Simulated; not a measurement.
# S8Ge2Cd4Ga2, PBE: a self-consistent calculation at fixed positions

Program: an electronic-structure code (development build), plane waves with its own PAW datasets. The cell is a crystal's, with a point defect. It was generated, and needn't be a real material.

## Input

Lengths are in Å, energies in eV and positions fractional. Keys for the starting density, mixing and convergence are left out.

```yaml
crystal:
  lattice:
    - [8.440931, -0.091542, 0.085954]
    - [-0.078045, 7.048848, 0.068358]
    - [0.069711, 0.065029, 6.715836]
  atoms:
    - { symbol: S, position: [0.020542, 0.365566, 0.533249] }
    - { symbol: Ge, position: [0.487046, 0.650654, 0.070206] }
    - { symbol: Cd, position: [0.263022, 0.81713, 0.501776] }
    - { symbol: Cd, position: [0.229153, 0.167559, 0.990491] }
    - { symbol: Cd, position: [0.741201, 0.856592, 0.496648] }
    - { symbol: Cd, position: [0.747382, 0.162068, 0.027455] }
    - { symbol: Ga, position: [0.482703, 0.306542, 0.530252] }
    - { symbol: Ga, position: [0.005672, 0.623757, 0.977952] }
    - { symbol: S, position: [0.253364, 0.156277, 0.367046] }
    - { symbol: Ge, position: [0.240061, 0.798376, 0.907741] }
    - { symbol: S, position: [0.77257, 0.121044, 0.429963] }
    - { symbol: S, position: [0.78359, 0.839834, 0.88638] }
    - { symbol: S, position: [0.020097, 0.718284, 0.365842] }
    - { symbol: S, position: [0.489851, 0.283452, 0.847153] }
    - { symbol: S, position: [0.508212, 0.647327, 0.380933] }
    - { symbol: S, position: [0.999163, 0.357216, 0.862882] }
kpoints:
  mp_grid: { grid: [2, 3, 3], shift: [0.0, 0.0, 0.0] }
magnetization:
  spin_polarized: false
scf:
  occupations: { method: fermi_dirac, width: 0.0211 }
hamiltonian:
  pseudopotentials: { kind: paw }
  xc: pbe
basis:
  ecutwfc: 420
```

## Result

- Free energy: -56387.5743 eV per cell, -3524.2234 eV per atom (its zero depends on the PAW datasets)
- Energy extrapolated to zero smearing: -56387.5643 eV per cell
- Valence electrons: 182
- k-points at the start of the run: 10
- Spin: not polarised

Electrons near each atom are the smooth valence density's integral over a sphere (radii in Å: S 1.32, Ge 1.40, Cd 1.40, Ga 1.40). The spheres may overlap, only waves up to 11 Å⁻¹ are summed, and the values aren't ionic charges.

| Atom | Electrons |
|---|---|
| S 1 | 5.09 |
| Ge 2 | 12.88 |
| Cd 3 | 18.84 |
| Cd 4 | 18.81 |
| Cd 5 | 19.28 |
| Cd 6 | 18.64 |
| Ga 7 | 11.97 |
| Ga 8 | 12.30 |
| S 9 | 5.25 |
| Ge 10 | 12.96 |
| S 11 | 5.84 |
| S 12 | 5.24 |
| S 13 | 5.23 |
| S 14 | 5.41 |
| S 15 | 5.51 |
| S 16 | 5.57 |

Long-wave Fourier components of the smooth valence density, as its integral over the cell times exp(-iG·r), in electrons:

| h k l | d, Å | Re | Im |
|---|---|---|---|
| 1 0 0 | 8.438 | -5.47 | -12.0 |
| 0 1 0 | 7.047 | 19.1 | 12.3 |
| 0 0 1 | 6.714 | 11.9 | 2.48 |
| 1 -1 0 | 5.469 | -8.00 | 1.05 |
| 1 1 0 | 5.351 | 9.63 | 9.96 |
| 1 0 1 | 5.308 | 19.2 | -1.52 |
| 1 0 -1 | 5.201 | 5.72 | -13.2 |
| 0 1 1 | 4.909 | -4.10 | -21.0 |
| 0 1 -1 | 4.814 | -10.3 | -19.3 |
| 1 -1 -1 | 4.244 | -17.7 | 7.54 |
| 1 1 1 | 4.243 | -1.47 | -15.5 |
| 1 -1 1 | 4.236 | 0.83 | -6.19 |
| 2 0 0 | 4.219 | -34.9 | -0.87 |
| 1 1 -1 | 4.128 | 7.94 | -7.19 |

This state isn't known to be the ground state.
